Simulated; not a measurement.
# Mg16O16, PBE +U: a self-consistent calculation at fixed positions

Program: an electronic-structure code (development build), plane waves with its own PAW datasets. The cell is a crystal's, with a point defect. It was generated, and needn't be a real material.

## Input

Lengths are in Å, energies in eV and positions fractional. Keys for the starting density, mixing and convergence are left out.

```yaml
crystal:
  lattice:
    - [-4.19204473, 4.19204473, 4.19204473]
    - [4.19204473, -4.19204473, 4.19204473]
    - [4.19204473, 4.19204473, -4.19204473]
  atoms:
    - { symbol: Mg, position: [0.98813907, 0.98813907, 0.0] }
    - { symbol: Mg, position: [0.98813907, 0.25, 0.73813907] }
    - { symbol: Mg, position: [0.0, 0.5, 0.5] }
    - { symbol: Mg, position: [0.0, 0.75, 0.25] }
    - { symbol: Mg, position: [0.25, 0.98813907, 0.73813907] }
    - { symbol: Mg, position: [0.25, 0.25, 0.5] }
    - { symbol: Mg, position: [0.25, 0.51186093, 0.26186093] }
    - { symbol: Mg, position: [0.25, 0.75, 0.0] }
    - { symbol: Mg, position: [0.5, 0.0, 0.5] }
    - { symbol: Mg, position: [0.51186093, 0.25, 0.26186093] }
    - { symbol: Mg, position: [0.51186093, 0.51186093, 0.0] }
    - { symbol: Mg, position: [0.5, 0.75, 0.75] }
    - { symbol: Mg, position: [0.75, 0.0, 0.25] }
    - { symbol: Mg, position: [0.75, 0.25, 0.0] }
    - { symbol: Mg, position: [0.75, 0.5, 0.75] }
    - { symbol: Mg, position: [0.75, 0.75, 0.5] }
    - { symbol: O, position: [0.5, 0.5, 0.5] }
    - { symbol: O, position: [0.5, 0.75, 0.25] }
    - { symbol: O, position: [0.5, 0.0, 0.0] }
    - { symbol: O, position: [0.5, 0.25, 0.75] }
    - { symbol: O, position: [0.75, 0.5, 0.25] }
    - { symbol: O, position: [0.75, 0.75, 0.0] }
    - { symbol: O, position: [0.75, 0.0, 0.75] }
    - { symbol: O, position: [0.75, 0.25, 0.5] }
    - { symbol: O, position: [0.0, 0.5, 0.0] }
    - { symbol: O, position: [0.0, 0.75, 0.75] }
    - { symbol: O, position: [0.0, 0.0, 0.5] }
    - { symbol: O, position: [0.0, 0.25, 0.25] }
    - { symbol: O, position: [0.25, 0.5, 0.75] }
    - { symbol: O, position: [0.25, 0.75, 0.5] }
    - { symbol: O, position: [0.25, 0.0, 0.25] }
    - { symbol: O, position: [0.25, 0.25, 0.0], spin: 1.0 }
kpoints:
  mp_grid: { grid: [3, 3, 3], shift: [0.5, 0.5, 0.5] }
magnetization:
  spin_polarized: true
scf:
  occupations: { method: fermi_dirac, width: 0.0599 }
hamiltonian:
  pseudopotentials: { kind: paw }
  xc: pbe
  hubbard:
    projectors: all-electron-ortho-atomic
    sites: [{ species: O, l: p, u_eff: 8.9 }]
basis:
  ecutwfc: 420
total_charge: 1
```

## Result

- Free energy: -39885.2328 eV per cell, -1246.4135 eV per atom (its zero depends on the PAW datasets)
- Energy extrapolated to zero smearing: -39885.2328 eV per cell
- Valence electrons: 255
- k-points at the start of the run: 14 (the crystal's symmetry wasn't imposed)
- Spin: collinear

Electrons near each atom are the smooth valence density's integral over a sphere (radii in Å: Mg 1.40, O 0.95). The spheres may overlap, only waves up to 11 Å⁻¹ are summed, and the values aren't ionic charges. The spin moments are the program's own, from other spheres that don't overlap.

| Atom | Electrons | Spin moment, μB |
|---|---|---|
| Mg 1 | 9.70 | 0.00 |
| Mg 2 | 9.74 | 0.00 |
| Mg 3 | 9.71 | 0.00 |
| Mg 4 | 9.71 | 0.00 |
| Mg 5 | 9.74 | 0.00 |
| Mg 6 | 9.71 | 0.00 |
| Mg 7 | 9.74 | 0.00 |
| Mg 8 | 9.71 | 0.00 |
| Mg 9 | 9.71 | 0.00 |
| Mg 10 | 9.74 | 0.00 |
| Mg 11 | 9.70 | 0.00 |
| Mg 12 | 9.71 | 0.00 |
| Mg 13 | 9.71 | 0.00 |
| Mg 14 | 9.71 | 0.00 |
| Mg 15 | 9.71 | 0.00 |
| Mg 16 | 9.71 | 0.00 |
| O 17 | 5.90 | 0.00 |
| O 18 | 5.89 | 0.01 |
| O 19 | 5.90 | 0.00 |
| O 20 | 5.89 | 0.01 |
| O 21 | 5.89 | 0.01 |
| O 22 | 5.92 | 0.00 |
| O 23 | 5.89 | 0.01 |
| O 24 | 5.92 | 0.00 |
| O 25 | 5.90 | 0.00 |
| O 26 | 5.89 | 0.01 |
| O 27 | 5.90 | 0.00 |
| O 28 | 5.89 | 0.01 |
| O 29 | 5.89 | 0.01 |
| O 30 | 5.92 | 0.00 |
| O 31 | 5.89 | 0.01 |
| O 32 | 5.55 | 0.82 |

Long-wave Fourier components of the smooth valence density, as its integral over the cell times exp(-iG·r), in electrons:

| h k l | d, Å | Re | Im |
|---|---|---|---|
| 0 0 1 | 5.928 | -2.96 | 0.00 |
| 0 1 0 | 5.928 | 0.00 | 2.93 |
| 0 1 -1 | 5.928 | 0.00 | 2.93 |
| 1 0 0 | 5.928 | 0.00 | 2.93 |
| 1 0 -1 | 5.928 | 0.00 | 2.93 |
| 1 -1 0 | 5.928 | -2.96 | 0.00 |
| 1 1 -1 | 4.192 | 0.11 | 0.00 |
| 1 -1 1 | 4.192 | -0.31 | 0.00 |
| 1 -1 -1 | 4.192 | -0.31 | 0.00 |
| 0 1 1 | 3.423 | 0.00 | 2.46 |
| 0 1 -2 | 3.423 | 0.00 | 2.46 |
| 0 2 -1 | 3.423 | 2.35 | 0.00 |
| 1 0 1 | 3.423 | 0.00 | 2.46 |
| 1 0 -2 | 3.423 | 0.00 | 2.46 |

This state isn't known to be the ground state.
